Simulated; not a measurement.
# S2KCrGd4As4Te4, PBE: a self-consistent calculation at fixed positions

Program: an electronic-structure code (development build), plane waves with its own PAW datasets. The cell is a stack of two films. It was generated, and needn't be a real material.

## Input

Lengths are in Å, energies in eV and positions fractional. Keys for the starting density, mixing and convergence are left out.

```yaml
crystal:
  lattice:
    - [3.79556, -0.008994, 0.009597]
    - [0.017494, -7.396837, 0.028722]
    - [0.035714, -0.054949, 14.147473]
  atoms:
    - { symbol: S, position: [0.147884, 0.672973, 0.142622] }
    - { symbol: S, position: [0.67398, 0.044345, 0.142674] }
    - { symbol: K, position: [0.616316, 0.392813, 0.034176] }
    - { symbol: Cr, position: [0.156146, 0.904682, 0.03397] }
    - { symbol: Gd, position: [0.960589, 0.921042, 0.390815] }
    - { symbol: Gd, position: [0.430313, 0.956688, 0.768804] }
    - { symbol: Gd, position: [0.92301, 0.430955, 0.260283] }
    - { symbol: Gd, position: [0.477905, 0.466417, 0.64439] }
    - { symbol: As, position: [0.962063, 0.777767, 0.916405] }
    - { symbol: As, position: [0.491194, 0.094635, 0.549135] }
    - { symbol: As, position: [0.955296, 0.269667, 0.48404] }
    - { symbol: As, position: [0.396917, 0.581479, 0.856677] }
    - { symbol: Te, position: [0.960376, 0.78063, 0.624826] }
    - { symbol: Te, position: [0.54983, 0.074023, 0.26705] }
    - { symbol: Te, position: [0.985448, 0.259253, 0.787801] }
    - { symbol: Te, position: [0.419857, 0.618128, 0.413929] }
kpoints:
  mp_grid: { grid: [5, 3, 2], shift: [0.5, 0.5, 0.5] }
magnetization:
  spin_polarized: false
scf:
  occupations: { method: fermi_dirac }
  lower_state_search: "off"
hamiltonian:
  pseudopotentials: { kind: paw }
  xc: pbe
basis:
  ecutwfc: 420
```

## Result

- Free energy: -91369.0315 eV per cell, -5710.5645 eV per atom (its zero depends on the PAW datasets)
- Energy extrapolated to zero smearing: -91367.2810 eV per cell
- Valence electrons: 231
- k-points at the start of the run: 15
- Spin: not polarised

Electrons near each atom are the smooth valence density's integral over a sphere (radii in Å: S 1.32, K 1.40, Cr 1.40, Gd 1.40, As 1.40, Te 1.40). The spheres may overlap, only waves up to 11 Å⁻¹ are summed, and the values aren't ionic charges.

| Atom | Electrons |
|---|---|
| S 1 | 5.35 |
| S 2 | 6.25 |
| K 3 | 7.90 |
| Cr 4 | 13.52 |
| Gd 5 | 16.10 |
| Gd 6 | 15.94 |
| Gd 7 | 15.91 |
| Gd 8 | 15.87 |
| As 9 | 14.51 |
| As 10 | 14.10 |
| As 11 | 14.12 |
| As 12 | 14.07 |
| Te 13 | 14.24 |
| Te 14 | 15.09 |
| Te 15 | 14.24 |
| Te 16 | 14.23 |

Long-wave Fourier components of the smooth valence density, as its integral over the cell times exp(-iG·r), in electrons:

| h k l | d, Å | Re | Im |
|---|---|---|---|
| 0 0 1 | 14.147 | -23.4 | 13.4 |
| 0 1 0 | 7.397 | 10.6 | 9.60 |
| 0 0 2 | 7.074 | -6.99 | 15.4 |
| 0 1 1 | 6.576 | -10.5 | 12.3 |
| 0 1 -1 | 6.534 | 7.26 | 22.4 |
| 0 1 2 | 5.132 | -8.07 | 13.5 |
| 0 1 -2 | 5.093 | 16.9 | 14.2 |
| 0 0 3 | 4.716 | -1.34 | 1.77 |
| 0 1 3 | 3.990 | -0.18 | 6.76 |
| 0 1 -3 | 3.962 | -2.62 | 37.2 |
| 1 0 0 | 3.796 | 4.67 | -2.51 |
| 0 2 0 | 3.698 | 17.2 | 13.8 |
| 1 0 1 | 3.671 | 21.8 | -20.8 |
| 1 0 -1 | 3.661 | -9.29 | 3.43 |

This state isn't known to be the ground state.
